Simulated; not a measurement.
# Dy2Cl2O4H4, PBE: a self-consistent calculation at fixed positions

Program: an electronic-structure code (development build), plane waves with its own PAW datasets. The cell matches entry 4315694 of the Crystallography Open Database, at 1.013 times its volume per atom.

## Input

Lengths are in Å, energies in eV and positions fractional. Keys for the starting density, mixing and convergence are left out.

```yaml
crystal:
  lattice:
    - [6.22847145, 0.0, 0.0]
    - [0.0, 3.66611098, 0.0]
    - [-2.05908881, 0.0, 6.3266931]
  atoms:
    - { symbol: Dy, position: [0.28985, 0.25, 0.1169] }
    - { symbol: Dy, position: [0.71015, 0.75, 0.8831] }
    - { symbol: Cl, position: [0.2365, 0.75, 0.4321] }
    - { symbol: Cl, position: [0.7635, 0.25, 0.5679] }
    - { symbol: O, position: [0.1015, 0.75, 0.9096] }
    - { symbol: O, position: [0.8985, 0.25, 0.0904] }
    - { symbol: H, position: [0.1228, 0.75, 0.769] }
    - { symbol: H, position: [0.8772, 0.25, 0.231] }
    - { symbol: O, position: [0.5529, 0.75, 0.1632] }
    - { symbol: O, position: [0.4471, 0.25, 0.8368] }
    - { symbol: H, position: [0.6681, 0.75, 0.3032] }
    - { symbol: H, position: [0.3319, 0.25, 0.6968] }
kpoints:
  mp_grid: { grid: [3, 5, 3], shift: [0.0, 0.0, 0.5] }
magnetization:
  spin_polarized: true
scf:
  occupations: { method: fermi_dirac }
hamiltonian:
  pseudopotentials: { kind: paw }
  xc: pbe
basis:
  ecutwfc: 420
```

## Result

- Free energy: -25717.0585 eV per cell, -2143.0882 eV per atom (its zero depends on the PAW datasets)
- Energy extrapolated to zero smearing: -25716.9278 eV per cell
- Valence electrons: 82
- k-points at the start of the run: 15
- Spin: collinear
- Total spin moment of the cell: about 10.0 μB

Electrons near each atom are the smooth valence density's integral over a sphere (radii in Å: Dy 1.40, Cl 1.28, O 0.95, H 0.66). The spheres may overlap, only waves up to 11 Å⁻¹ are summed, and the values aren't ionic charges. The spin moments are the program's own, from other spheres that don't overlap.

| Atom | Electrons | Spin moment, μB |
|---|---|---|
| Dy 1 | 17.71 | 4.87 |
| Dy 2 | 17.71 | 4.87 |
| Cl 3 | 6.25 | 0.01 |
| Cl 4 | 6.25 | 0.01 |
| O 5 | 5.87 | 0.01 |
| O 6 | 5.87 | 0.01 |
| H 7 | 1.01 | 0.00 |
| H 8 | 1.01 | 0.00 |
| O 9 | 5.86 | 0.01 |
| O 10 | 5.86 | 0.01 |
| H 11 | 1.01 | 0.00 |
| H 12 | 1.01 | 0.00 |

Long-wave Fourier components of the smooth valence density, as its integral over the cell times exp(-iG·r), in electrons:

| h k l | d, Å | Re | Im |
|---|---|---|---|
| 0 0 1 | 6.327 | 30.0 | 0.00 |
| 1 0 0 | 5.923 | -8.72 | 0.00 |
| 1 0 -1 | 5.201 | 12.6 | 0.00 |
| 1 0 1 | 3.779 | -18.4 | 0.00 |
| 1 0 -2 | 3.238 | 18.7 | 0.00 |
| 0 1 1 | 3.172 | -11.3 | 0.00 |
| 0 1 -1 | 3.172 | 11.3 | 0.00 |
| 0 0 2 | 3.163 | 5.46 | 0.00 |
| 1 1 0 | 3.117 | -15.1 | 0.00 |
| 1 -1 0 | 3.117 | 15.1 | 0.00 |
| 2 0 -1 | 3.072 | -11.6 | 0.00 |
| 1 1 -1 | 2.996 | -12.9 | 0.00 |
| 1 -1 -1 | 2.996 | 12.9 | 0.00 |
| 2 0 0 | 2.961 | -19.3 | 0.00 |

This state isn't known to be the ground state. An open f shell has many self-consistent states, and a run often ends in a higher one.
